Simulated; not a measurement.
# Mo2O4, LDA +U: a self-consistent calculation at fixed positions

Program: an electronic-structure code (development build), plane waves with its own PAW datasets. The cell is a known structure type with other elements put in, at an estimated volume. It was generated, and needn't be a real material.

## Input

Lengths are in Å, energies in eV and positions fractional. Keys for the starting density, mixing and convergence are left out.

```yaml
crystal:
  lattice:
    - [4.73819816, 0.0, 0.0]
    - [0.0, 4.73819816, 0.0]
    - [0.0, 0.0, 3.1146625]
  atoms:
    - { symbol: Mo, position: [0.0, 0.0, 0.0], spin: 2.0 }
    - { symbol: Mo, position: [0.5, 0.5, 0.5], spin: -2.0 }
    - { symbol: O, position: [0.304, 0.304, 0.0] }
    - { symbol: O, position: [0.696, 0.696, 0.0] }
    - { symbol: O, position: [0.804, 0.196, 0.5] }
    - { symbol: O, position: [0.196, 0.804, 0.5] }
kpoints:
  mp_grid: { grid: [4, 4, 6], shift: [0.0, 0.0, 0.5] }
magnetization:
  spin_polarized: true
scf:
  occupations: { method: gaussian, width: 0.0139 }
hamiltonian:
  pseudopotentials: { kind: paw }
  xc: lda
  hubbard:
    projectors: all-electron-ortho-atomic
    sites: [{ species: Mo, l: d, u_eff: 3.15 }]
basis:
  ecutwfc: 420
```

## Result

- Free energy: -11901.4875 eV per cell, -1983.5813 eV per atom (its zero depends on the PAW datasets)
- Energy extrapolated to zero smearing: -11901.4874 eV per cell
- Valence electrons: 52
- k-points at the start of the run: 48 (the crystal's symmetry wasn't imposed)
- Spin: collinear
- Total spin moment of the cell: about -4.0 μB

Electrons near each atom are the smooth valence density's integral over a sphere (radii in Å: Mo 1.40, O 0.95). The spheres may overlap, only waves up to 11 Å⁻¹ are summed, and the values aren't ionic charges. The spin moments are the program's own, from other spheres that don't overlap.

| Atom | Electrons | Spin moment, μB |
|---|---|---|
| Mo 1 | 12.98 | -1.24 |
| Mo 2 | 12.98 | -1.24 |
| O 3 | 5.74 | 0.03 |
| O 4 | 5.74 | 0.03 |
| O 5 | 5.74 | 0.03 |
| O 6 | 5.74 | 0.03 |

Long-wave Fourier components of the smooth valence density, as its integral over the cell times exp(-iG·r), in electrons:

| h k l | d, Å | Re | Im |
|---|---|---|---|
| 1 1 0 | 3.350 | 18.8 | 0.00 |
| 1 -1 0 | 3.350 | 18.8 | 0.00 |
| 0 1 1 | 2.603 | 7.57 | 0.00 |
| 0 1 -1 | 2.603 | 7.57 | 0.00 |
| 1 0 1 | 2.603 | 7.57 | 0.00 |
| 1 0 -1 | 2.603 | 7.57 | 0.00 |
| 0 2 0 | 2.369 | 0.12 | 0.00 |
| 2 0 0 | 2.369 | 0.12 | 0.00 |
| 1 1 1 | 2.281 | -12.5 | 0.00 |
| 1 1 -1 | 2.281 | -12.5 | 0.00 |
| 1 -1 1 | 2.281 | 12.5 | 0.00 |
| 1 -1 -1 | 2.281 | 12.5 | 0.00 |
| 1 2 0 | 2.119 | 7.73 | 0.00 |
| 1 -2 0 | 2.119 | -7.73 | 0.00 |

This state isn't known to be the ground state.
